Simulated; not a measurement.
# Sr16S15, r2SCAN: a self-consistent calculation at fixed positions

Program: an electronic-structure code (development build), plane waves with its own PAW datasets. The cell is a crystal's, with a point defect. It was generated, and needn't be a real material.

## Input

Lengths are in Å, energies in eV and positions fractional. Keys for the starting density, mixing and convergence are left out.

```yaml
crystal:
  lattice:
    - [-6.08853349, 6.08853349, 6.08853349]
    - [6.08853349, -6.08853349, 6.08853349]
    - [6.08853349, 6.08853349, -6.08853349]
  atoms:
    - { symbol: Sr, position: [0.000127439, 0.000127439, 0.0], spin: 0.1667 }
    - { symbol: Sr, position: [0.000127439, 0.25, 0.750127439], spin: 0.1667 }
    - { symbol: Sr, position: [0.0, 0.5, 0.5] }
    - { symbol: Sr, position: [0.0, 0.75, 0.25] }
    - { symbol: Sr, position: [0.25, 0.000127439, 0.750127439], spin: 0.1667 }
    - { symbol: Sr, position: [0.25, 0.25, 0.5] }
    - { symbol: Sr, position: [0.25, 0.499872561, 0.249872561], spin: 0.1667 }
    - { symbol: Sr, position: [0.25, 0.75, 0.0] }
    - { symbol: Sr, position: [0.5, 0.0, 0.5] }
    - { symbol: Sr, position: [0.499872561, 0.25, 0.249872561], spin: 0.1667 }
    - { symbol: Sr, position: [0.499872561, 0.499872561, 0.0], spin: 0.1667 }
    - { symbol: Sr, position: [0.5, 0.75, 0.75] }
    - { symbol: Sr, position: [0.75, 0.0, 0.25] }
    - { symbol: Sr, position: [0.75, 0.25, 0.0] }
    - { symbol: Sr, position: [0.75, 0.5, 0.75] }
    - { symbol: Sr, position: [0.75, 0.75, 0.5] }
    - { symbol: S, position: [0.5, 0.5, 0.5] }
    - { symbol: S, position: [0.5, 0.75, 0.25] }
    - { symbol: S, position: [0.5, 0.0, 0.0] }
    - { symbol: S, position: [0.5, 0.25, 0.75] }
    - { symbol: S, position: [0.75, 0.5, 0.25] }
    - { symbol: S, position: [0.75, 0.75, 0.0] }
    - { symbol: S, position: [0.75, 0.0, 0.75] }
    - { symbol: S, position: [0.75, 0.25, 0.5] }
    - { symbol: S, position: [0.0, 0.5, 0.0] }
    - { symbol: S, position: [0.0, 0.75, 0.75] }
    - { symbol: S, position: [0.0, 0.0, 0.5] }
    - { symbol: S, position: [0.0, 0.25, 0.25] }
    - { symbol: S, position: [0.25, 0.5, 0.75] }
    - { symbol: S, position: [0.25, 0.75, 0.5] }
    - { symbol: S, position: [0.25, 0.0, 0.25] }
kpoints:
  mp_grid: { grid: [2, 2, 2], shift: [0.5, 0.5, 0.5] }
magnetization:
  spin_polarized: true
scf:
  occupations: { method: gaussian, width: 0.0117 }
hamiltonian:
  pseudopotentials: { kind: paw }
  xc: r2scan
basis:
  ecutwfc: 500
total_charge: 1
```

## Result

- Free energy: -70550.1176 eV per cell, -2275.8102 eV per atom (its zero depends on the PAW datasets)
- Energy extrapolated to zero smearing: -70550.1176 eV per cell
- Valence electrons: 249
- k-points at the start of the run: 2
- Spin: collinear

Electrons near each atom are the smooth valence density's integral over a sphere (radii in Å: Sr 1.40, S 1.32). The spheres may overlap, only waves up to 11 Å⁻¹ are summed, and the values aren't ionic charges. The spin moments are the program's own, from other spheres that don't overlap.

| Atom | Electrons | Spin moment, μB |
|---|---|---|
| Sr 1 | 7.98 | 0.02 |
| Sr 2 | 7.98 | 0.02 |
| Sr 3 | 8.00 | 0.00 |
| Sr 4 | 8.00 | 0.00 |
| Sr 5 | 7.98 | 0.02 |
| Sr 6 | 8.00 | 0.00 |
| Sr 7 | 7.98 | 0.02 |
| Sr 8 | 8.00 | 0.00 |
| Sr 9 | 8.00 | 0.00 |
| Sr 10 | 7.98 | 0.02 |
| Sr 11 | 7.98 | 0.02 |
| Sr 12 | 8.00 | 0.00 |
| Sr 13 | 8.00 | 0.00 |
| Sr 14 | 8.00 | 0.00 |
| Sr 15 | 8.00 | 0.00 |
| Sr 16 | 8.00 | 0.00 |
| S 17 | 5.36 | 0.01 |
| S 18 | 5.36 | 0.01 |
| S 19 | 5.36 | 0.01 |
| S 20 | 5.36 | 0.01 |
| S 21 | 5.36 | 0.01 |
| S 22 | 5.36 | 0.01 |
| S 23 | 5.36 | 0.01 |
| S 24 | 5.36 | 0.01 |
| S 25 | 5.36 | 0.01 |
| S 26 | 5.36 | 0.01 |
| S 27 | 5.36 | 0.01 |
| S 28 | 5.36 | 0.01 |
| S 29 | 5.36 | 0.01 |
| S 30 | 5.36 | 0.01 |
| S 31 | 5.36 | 0.01 |

Long-wave Fourier components of the smooth valence density, as its integral over the cell times exp(-iG·r), in electrons:

| h k l | d, Å | Re | Im |
|---|---|---|---|
| 0 0 1 | 8.611 | -5.66 | 0.00 |
| 0 1 0 | 8.611 | 0.00 | 5.66 |
| 0 1 -1 | 8.611 | 0.00 | 5.66 |
| 1 0 0 | 8.611 | 0.00 | 5.66 |
| 1 0 -1 | 8.611 | 0.00 | 5.66 |
| 1 -1 0 | 8.611 | -5.66 | 0.00 |
| 1 1 -1 | 6.088 | 5.25 | 0.00 |
| 1 -1 1 | 6.088 | -5.25 | 0.00 |
| 1 -1 -1 | 6.088 | -5.25 | 0.00 |
| 0 1 1 | 4.971 | 0.00 | 4.69 |
| 0 1 -2 | 4.971 | 0.00 | 4.69 |
| 0 2 -1 | 4.971 | 4.69 | 0.00 |
| 1 0 1 | 4.971 | 0.00 | 4.69 |
| 1 0 -2 | 4.971 | 0.00 | 4.69 |

This state isn't known to be the ground state.
